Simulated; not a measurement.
# Bi2Fe2O6, PBEsol with spin-orbit coupling: a self-consistent calculation at fixed positions

Program: an electronic-structure code (development build), plane waves with its own PAW datasets. The cell is strained, with displaced atoms. It was generated, and needn't be a real material.

## Input

Lengths are in Å, energies in eV and positions fractional. Keys for the starting density, mixing and convergence are left out.

```yaml
crystal:
  lattice:
    - [5.712069, -0.05726, -0.023584]
    - [-2.905623, 5.066192, -0.044258]
    - [-2.892128, 1.654128, 4.717061]
  atoms:
    - { symbol: Bi, position: [0.007973, 0.980189, 0.001466] }
    - { symbol: Bi, position: [0.487521, 0.524947, 0.502407] }
    - { symbol: Fe, position: [0.213043, 0.731541, 0.683321] }
    - { symbol: Fe, position: [0.719378, 0.326776, 0.141011] }
    - { symbol: O, position: [0.398046, 0.066321, 0.847399] }
    - { symbol: O, position: [0.961963, 0.544393, 0.80168] }
    - { symbol: O, position: [0.515896, 0.583277, 0.841889] }
    - { symbol: O, position: [0.455363, 0.107608, 0.354453] }
    - { symbol: O, position: [0.041432, 0.593708, 0.360876] }
    - { symbol: O, position: [0.877432, 0.998214, 0.329134] }
kpoints:
  mp_grid: { grid: [4, 4, 4], shift: [0.0, 0.5, 0.0] }
magnetization:
  noncollinear: true
  spin_orbit: true
scf:
  occupations: { method: fermi_dirac }
hamiltonian:
  pseudopotentials: { kind: paw_fr }
  xc: pbesol
basis:
  ecutwfc: 420
```

## Result

- Free energy: -36820.6843 eV per cell, -3682.0684 eV per atom (its zero depends on the PAW datasets)
- Energy extrapolated to zero smearing: -36820.5141 eV per cell
- Valence electrons: 98
- k-points at the start of the run: 32
- Spin: spinor wavefunctions, with every site's spin moment under 0.01 μB

Electrons near each atom are the smooth valence density's integral over a sphere (radii in Å: Bi 1.40, Fe 1.40, O 0.95). The spheres may overlap, only waves up to 11 Å⁻¹ are summed, and the values aren't ionic charges.

| Atom | Electrons |
|---|---|
| Bi 1 | 12.65 |
| Bi 2 | 12.75 |
| Fe 3 | 17.07 |
| Fe 4 | 15.87 |
| O 5 | 5.48 |
| O 6 | 5.80 |
| O 7 | 5.69 |
| O 8 | 5.51 |
| O 9 | 5.62 |
| O 10 | 5.46 |

Long-wave Fourier components of the smooth valence density, as its integral over the cell times exp(-iG·r), in electrons:

| h k l | d, Å | Re | Im |
|---|---|---|---|
| 0 1 0 | 4.779 | -7.47 | 6.13 |
| 0 0 1 | 4.723 | 1.47 | 2.72 |
| 1 -1 -1 | 4.719 | 4.05 | -5.89 |
| 1 0 0 | 4.626 | -0.07 | -1.78 |
| 1 -1 0 | 4.098 | -9.55 | -16.2 |
| 1 0 -1 | 4.080 | -11.5 | 14.0 |
| 0 1 1 | 4.061 | -9.40 | -17.9 |
| 0 1 -1 | 2.929 | 29.0 | -5.44 |
| 1 -2 -1 | 2.920 | 24.9 | 1.61 |
| 1 -1 -2 | 2.888 | 27.8 | -7.44 |
| 1 1 0 | 2.869 | 27.1 | 5.28 |
| 2 -1 -1 | 2.856 | 27.2 | 3.30 |
| 1 0 1 | 2.851 | 27.6 | 9.31 |
| 1 -2 0 | 2.501 | 15.0 | -0.58 |

A later search on this cell and these settings reached a state 191 meV per atom lower, so the state above isn't the ground state.
